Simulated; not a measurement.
# Zn4Li4, r2SCANh: a self-consistent calculation at fixed positions

Program: an electronic-structure code (development build), plane waves with its own PAW datasets. The cell is a known structure type with other elements put in, at an estimated volume. It was generated, and needn't be a real material.

## Input

Lengths are in Å, energies in eV and positions fractional. Keys for the starting density, mixing and convergence are left out.

```yaml
crystal:
  lattice:
    - [6.24944, 0.0, 0.0]
    - [0.0, 5.217364, 0.0]
    - [0.0, 0.0, 3.328328]
  atoms:
    - { symbol: Zn, position: [0.1136, 0.25, 0.2456] }
    - { symbol: Zn, position: [0.3864, 0.75, 0.7456] }
    - { symbol: Zn, position: [0.6136, 0.25, 0.2544] }
    - { symbol: Zn, position: [0.8864, 0.75, 0.7544] }
    - { symbol: Li, position: [0.3592, 0.25, 0.5955] }
    - { symbol: Li, position: [0.1408, 0.75, 0.0955] }
    - { symbol: Li, position: [0.8592, 0.25, 0.9045] }
    - { symbol: Li, position: [0.6408, 0.75, 0.4045] }
kpoints:
  mp_grid: { grid: [2, 2, 4], shift: [0, 0, 0] }
magnetization:
  spin_polarized: false
scf:
  occupations: { method: fermi_dirac }
hamiltonian:
  pseudopotentials: { kind: paw }
  xc: r2scanh
basis:
  ecutwfc: 500
```

## Result

The hybrid ran on the mesh above. Its free energy and density were then corrected to a 3×4×5 mesh, by adding the change that an r2SCAN run showed between the two meshes.

- Free energy: -14113.7333 eV per cell, -1764.2167 eV per atom (its zero depends on the PAW datasets)
- Valence electrons: 60
- k-points at the start of the run: 12
- Spin: not polarised

Electrons near each atom are the smooth valence density's integral over a sphere (radii in Å: Zn 1.40, Li 1.40). The spheres may overlap, only waves up to 11 Å⁻¹ are summed, and the values aren't ionic charges.

| Atom | Electrons |
|---|---|
| Zn 1 | 11.26 |
| Zn 2 | 11.26 |
| Zn 3 | 11.26 |
| Zn 4 | 11.26 |
| Li 5 | 3.73 |
| Li 6 | 3.73 |
| Li 7 | 3.73 |
| Li 8 | 3.73 |

Long-wave Fourier components of the smooth valence density, as its integral over the cell times exp(-iG·r), in electrons:

| h k l | d, Å | Re | Im |
|---|---|---|---|
| 2 0 0 | 3.125 | 3.43 | 0.00 |
| 1 0 1 | 2.938 | 4.50 | 0.00 |
| 1 0 -1 | 2.938 | 4.50 | 0.00 |
| 0 1 1 | 2.806 | -28.4 | 0.00 |
| 0 1 -1 | 2.806 | 28.4 | 0.00 |
| 2 1 0 | 2.681 | -24.5 | 0.00 |
| 2 -1 0 | 2.681 | 24.5 | 0.00 |
| 0 2 0 | 2.609 | -37.7 | 0.00 |
| 1 1 1 | 2.560 | 3.68 | 0.00 |
| 1 1 -1 | 2.560 | 3.68 | 0.00 |
| 1 -1 1 | 2.560 | -3.68 | 0.00 |
| 1 -1 -1 | 2.560 | -3.68 | 0.00 |
| 2 0 1 | 2.278 | -31.2 | 0.00 |
| 2 0 -1 | 2.278 | 31.2 | 0.00 |

This state isn't known to be the ground state.
